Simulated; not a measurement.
# SeO2Ho2, a composed functional: a self-consistent calculation at fixed positions

Program: an electronic-structure code (development build), plane waves with its own PAW datasets. The cell is a known structure type with other elements put in, at an estimated volume. It was generated, and needn't be a real material.

## Input

Lengths are in Å, energies in eV and positions fractional. Keys for the starting density, mixing and convergence are left out.

```yaml
crystal:
  lattice:
    - [3.76247, 0.0, 0.0]
    - [-1.881235, 3.258398, 0.0]
    - [0.0, 0.0, 6.658397]
  atoms:
    - { symbol: Se, position: [0.0, 0.0, 0.0] }
    - { symbol: O, position: [0.3333, 0.6667, 0.62] }
    - { symbol: O, position: [0.6667, 0.3333, 0.38] }
    - { symbol: Ho, position: [0.3333, 0.6667, 0.29], spin: 4.0 }
    - { symbol: Ho, position: [0.6667, 0.3333, 0.71], spin: 4.0 }
kpoints:
  mp_grid: { grid: [3, 3, 2], shift: [0, 0, 0] }
magnetization:
  spin_polarized: true
scf:
  occupations: { method: fermi_dirac, width: 0.0104 }
hamiltonian:
  pseudopotentials: { kind: paw }
  xc:
    exchange: pbe
    correlation: pbe
    exx: { coeff: 0.115, omega: 0.293 }
basis:
  ecutwfc: 420
```

## Result

The hybrid ran on the mesh above. Its free energy and density were then corrected to a 6×6×3 mesh, by adding the change that a PBE run showed between the two meshes.

- Free energy: -29253.4387 eV per cell, -5850.6877 eV per atom (its zero depends on the PAW datasets)
- Valence electrons: 70
- Spin: collinear
- Total spin moment of the cell: about 8.0 μB

Electrons near each atom are the smooth valence density's integral over a sphere (radii in Å: Se 1.40, O 0.95, Ho 1.40). The spheres may overlap, only waves up to 11 Å⁻¹ are summed, and the values aren't ionic charges. The spin moments are the program's own, from other spheres that don't overlap.

| Atom | Electrons | Spin moment, μB |
|---|---|---|
| Se 1 | 15.30 | 0.02 |
| O 2 | 5.78 | 0.01 |
| O 3 | 5.78 | 0.01 |
| Ho 4 | 18.96 | 3.91 |
| Ho 5 | 18.96 | 3.91 |

Long-wave Fourier components of the smooth valence density, as its integral over the cell times exp(-iG·r), in electrons:

| h k l | d, Å | Re | Im |
|---|---|---|---|
| 0 0 1 | 6.658 | -2.88 | 0.00 |
| 0 0 2 | 3.329 | -12.8 | 0.00 |
| 0 1 0 | 3.258 | -7.51 | 0.00 |
| 1 0 0 | 3.258 | -7.51 | 0.00 |
| 1 -1 0 | 3.258 | -7.53 | 0.00 |
| 1 0 1 | 2.927 | 0.60 | 0.00 |
| 1 0 -1 | 2.927 | 34.2 | 0.00 |
| 0 1 1 | 2.927 | 34.2 | 0.00 |
| 0 1 -1 | 2.927 | 0.60 | 0.00 |
| 1 -1 1 | 2.927 | 34.2 | 0.00 |
| 1 -1 -1 | 2.927 | 0.61 | 0.00 |
| 0 1 2 | 2.329 | 15.6 | 0.00 |
| 0 1 -2 | 2.329 | 21.1 | 0.00 |
| 1 0 2 | 2.329 | 21.1 | 0.00 |

This state isn't known to be the ground state. An open f shell has many self-consistent states, and a run often ends in a higher one.
